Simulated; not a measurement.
# KIr4O8, PBE: a self-consistent calculation at fixed positions

Program: an electronic-structure code (development build), plane waves with its own PAW datasets. The cell is strained, with displaced atoms. It was generated, and needn't be a real material.

## Input

Lengths are in Å, energies in eV and positions fractional. Keys for the starting density, mixing and convergence are left out.

```yaml
crystal:
  lattice:
    - [0.008916, -0.011814, 3.445261]
    - [4.819752, -5.153394, 1.755702]
    - [4.94493, 5.287487, -1.727254]
  atoms:
    - { symbol: K, position: [0.436395, 0.001902, 0.983282] }
    - { symbol: Ir, position: [0.175067, 0.202586, 0.522585] }
    - { symbol: Ir, position: [0.310141, 0.486067, 0.145462] }
    - { symbol: Ir, position: [0.822975, 0.793776, 0.477836] }
    - { symbol: Ir, position: [0.618511, 0.512031, 0.828606] }
    - { symbol: O, position: [0.532413, 0.305205, 0.396267] }
    - { symbol: O, position: [0.79691, 0.625437, 0.277806] }
    - { symbol: O, position: [0.446149, 0.655542, 0.622826] }
    - { symbol: O, position: [0.243317, 0.350145, 0.703596] }
    - { symbol: O, position: [0.838551, 0.093048, 0.669583] }
    - { symbol: O, position: [0.837576, 0.346821, 0.05422] }
    - { symbol: O, position: [0.218489, 0.947264, 0.392318] }
    - { symbol: O, position: [0.085247, 0.696201, 0.956436] }
kpoints:
  mp_grid: { grid: [6, 3, 3], shift: [0.0, 0.0, 0.0] }
magnetization:
  spin_polarized: false
scf:
  occupations: { method: fermi_dirac }
  lower_state_search: "off"
hamiltonian:
  pseudopotentials: { kind: paw }
  xc: pbe
basis:
  ecutwfc: 420
```

## Result

- Free energy: -53803.6772 eV per cell, -4138.7444 eV per atom (its zero depends on the PAW datasets)
- Energy extrapolated to zero smearing: -53803.5497 eV per cell
- Valence electrons: 125
- k-points at the start of the run: 28
- Spin: not polarised

Electrons near each atom are the smooth valence density's integral over a sphere (radii in Å: K 1.40, Ir 1.40, O 0.95). The spheres may overlap, only waves up to 11 Å⁻¹ are summed, and the values aren't ionic charges.

| Atom | Electrons |
|---|---|
| K 1 | 7.82 |
| Ir 2 | 16.91 |
| Ir 3 | 15.93 |
| Ir 4 | 16.00 |
| Ir 5 | 16.20 |
| O 6 | 5.57 |
| O 7 | 5.72 |
| O 8 | 5.64 |
| O 9 | 5.99 |
| O 10 | 5.53 |
| O 11 | 5.66 |
| O 12 | 5.63 |
| O 13 | 5.52 |

Long-wave Fourier components of the smooth valence density, as its integral over the cell times exp(-iG·r), in electrons:

| h k l | d, Å | Re | Im |
|---|---|---|---|
| 0 0 1 | 7.223 | -13.4 | 3.63 |
| 0 1 0 | 7.033 | -21.3 | -1.91 |
| 0 1 -1 | 5.213 | -25.7 | 1.16 |
| 0 1 1 | 4.881 | -16.5 | 2.38 |
| 0 0 2 | 3.611 | 17.6 | -1.34 |
| 0 2 0 | 3.517 | 2.25 | -1.88 |
| 0 1 -2 | 3.302 | 30.5 | -4.43 |
| 1 1 -1 | 3.278 | 1.52 | -5.07 |
| 1 0 0 | 3.264 | -4.79 | -4.45 |
| 1 1 0 | 3.255 | -2.53 | -0.03 |
| 0 2 -1 | 3.247 | 21.4 | 1.96 |
| 1 0 -1 | 3.243 | -4.43 | 2.86 |
| 0 1 2 | 3.130 | 8.80 | 6.77 |
| 0 2 1 | 3.083 | 36.3 | 1.99 |

This state isn't known to be the ground state.
